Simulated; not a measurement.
# CoP, r2SCAN +U with spin-orbit coupling: a self-consistent calculation at fixed positions

Program: an electronic-structure code (development build), plane waves with its own PAW datasets. The cell is a known structure type with other elements put in, at an estimated volume. It was generated, and needn't be a real material.

## Input

Lengths are in Å, energies in eV and positions fractional. Keys for the starting density, mixing and convergence are left out.

```yaml
crystal:
  lattice:
    - [0.0, 3.320644, 0.0]
    - [3.320644, 0.0, 0.0]
    - [1.660322, 1.660322, -2.584312]
  atoms:
    - { symbol: Co, position: [0.0, 0.0, 0.0], spin: 3, spin_axis: [0.0, 1.0, 0.0] }
    - { symbol: P, position: [0.428, 0.428, 0.144] }
kpoints:
  mp_grid: { grid: [6, 6, 7], shift: [0.0, 0.0, 0.5] }
magnetization:
  noncollinear: true
  spin_orbit: true
scf:
  occupations: { method: fermi_dirac }
hamiltonian:
  pseudopotentials: { kind: paw_fr }
  xc: r2scan
  hubbard:
    projectors: all-electron-ortho-atomic
    sites: [{ species: Co, l: d, u_eff: 1.49 }]
basis:
  ecutwfc: 500
```

## Result

- Free energy: -5888.0932 eV per cell, -2944.0466 eV per atom (its zero depends on the PAW datasets)
- Energy extrapolated to zero smearing: -5888.0797 eV per cell
- Valence electrons: 22
- k-points at the start of the run: 252
- Spin: spinor wavefunctions
- Total spin moment of the cell: about (0.0, 1.8, 0.0) μB

Electrons near each atom are the smooth valence density's integral over a sphere (radii in Å: Co 1.39, P 1.39). The spheres may overlap, only waves up to 11 Å⁻¹ are summed, and the values aren't ionic charges. The spin moments are the program's own, under a smooth weight round each atom that overlaps its neighbours', so an atom can show some of a neighbour's spin and they needn't add up to the total.

| Atom | Electrons | Spin moment (x, y, z), μB |
|---|---|---|
| Co 1 | 16.78 | 0.00, 1.72, 0.00 |
| P 2 | 4.75 | 0.00, 0.02, 0.00 |

Eigenvalues of the Hubbard occupation matrices (spin and orbital together):

- Co 1 3d: 0.18 0.29 0.61 0.88 0.91 0.94 0.94 0.97 0.97 0.99

Long-wave Fourier components of the smooth valence density, as its integral over the cell times exp(-iG·r), in electrons:

| h k l | d, Å | Re | Im |
|---|---|---|---|
| 0 1 0 | 2.794 | 10.8 | -0.72 |
| 0 1 1 | 2.794 | 10.8 | 0.72 |
| 1 0 0 | 2.794 | 10.8 | -0.72 |
| 1 0 1 | 2.794 | 10.8 | 0.72 |
| 0 0 1 | 2.584 | 12.2 | -0.85 |
| 1 1 1 | 2.348 | 11.7 | 0.00 |
| 1 -1 0 | 2.348 | 11.7 | 0.00 |
| 1 1 0 | 1.738 | 8.37 | -0.02 |
| 1 1 2 | 1.738 | 8.37 | 0.02 |
| 1 -1 1 | 1.738 | 8.37 | 0.02 |
| 1 -1 -1 | 1.738 | 8.37 | -0.02 |
| 0 2 1 | 1.660 | 7.92 | 0.00 |
| 2 0 1 | 1.660 | 7.92 | 0.00 |
| 0 1 2 | 1.529 | 7.23 | -0.22 |

This state isn't known to be the ground state.
